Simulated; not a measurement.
# Se4Al2Zn, PBE: a self-consistent calculation at fixed positions

Program: an electronic-structure code (development build), plane waves with its own PAW datasets. The cell is a known structure type with other elements put in, at an estimated volume. It was generated, and needn't be a real material.

## Input

Lengths are in Å, energies in eV and positions fractional. Keys for the starting density, mixing and convergence are left out.

```yaml
crystal:
  lattice:
    - [0.0, 5.497458, 0.0]
    - [5.497458, 0.0, 0.0]
    - [2.748729, 2.748729, -5.496495]
  atoms:
    - { symbol: Se, position: [0.35, 0.39, 0.74] }
    - { symbol: Se, position: [0.61, 0.09, 0.26] }
    - { symbol: Se, position: [0.91, 0.87, 0.74] }
    - { symbol: Se, position: [0.13, 0.65, 0.26] }
    - { symbol: Al, position: [0.75, 0.25, 0.5] }
    - { symbol: Zn, position: [0.0, 0.0, 0.0] }
    - { symbol: Al, position: [0.5, 0.5, 0.0] }
kpoints:
  mp_grid: { grid: [4, 4, 4], shift: [0.0, 0.0, 0.0] }
magnetization:
  spin_polarized: false
scf:
  occupations: { method: fermi_dirac }
  lower_state_search: "off"
hamiltonian:
  pseudopotentials: { kind: paw }
  xc: pbe
basis:
  ecutwfc: 420
```

## Result

- Free energy: -26275.7638 eV per cell, -3753.6805 eV per atom (its zero depends on the PAW datasets)
- Energy extrapolated to zero smearing: -26275.7638 eV per cell
- Valence electrons: 82
- k-points at the start of the run: 14
- Spin: not polarised

Electrons near each atom are the smooth valence density's integral over a sphere (radii in Å: Se 1.40, Al 1.40, Zn 1.40). The spheres may overlap, only waves up to 11 Å⁻¹ are summed, and the values aren't ionic charges.

| Atom | Electrons |
|---|---|
| Se 1 | 15.14 |
| Se 2 | 15.14 |
| Se 3 | 15.14 |
| Se 4 | 15.14 |
| Al 5 | 2.07 |
| Zn 6 | 11.61 |
| Al 7 | 2.09 |

Long-wave Fourier components of the smooth valence density, as its integral over the cell times exp(-iG·r), in electrons:

| h k l | d, Å | Re | Im |
|---|---|---|---|
| 0 0 1 | 5.497 | 7.00 | 0.00 |
| 0 1 0 | 4.917 | 11.1 | 3.50 |
| 0 1 1 | 4.917 | 11.1 | -3.50 |
| 1 0 0 | 4.917 | 11.1 | -3.50 |
| 1 0 1 | 4.917 | 11.1 | 3.50 |
| 1 1 1 | 3.887 | 8.78 | 0.00 |
| 1 -1 0 | 3.887 | 8.78 | 0.00 |
| 1 1 0 | 3.174 | 9.85 | 44.3 |
| 1 1 2 | 3.174 | 9.85 | -44.3 |
| 1 -1 1 | 3.174 | 9.85 | 44.3 |
| 1 -1 -1 | 3.174 | 9.85 | -44.3 |
| 0 1 2 | 3.049 | 5.94 | -3.85 |
| 0 1 -1 | 3.049 | 5.94 | 3.85 |
| 1 0 2 | 3.049 | 5.94 | 3.85 |

This state isn't known to be the ground state.
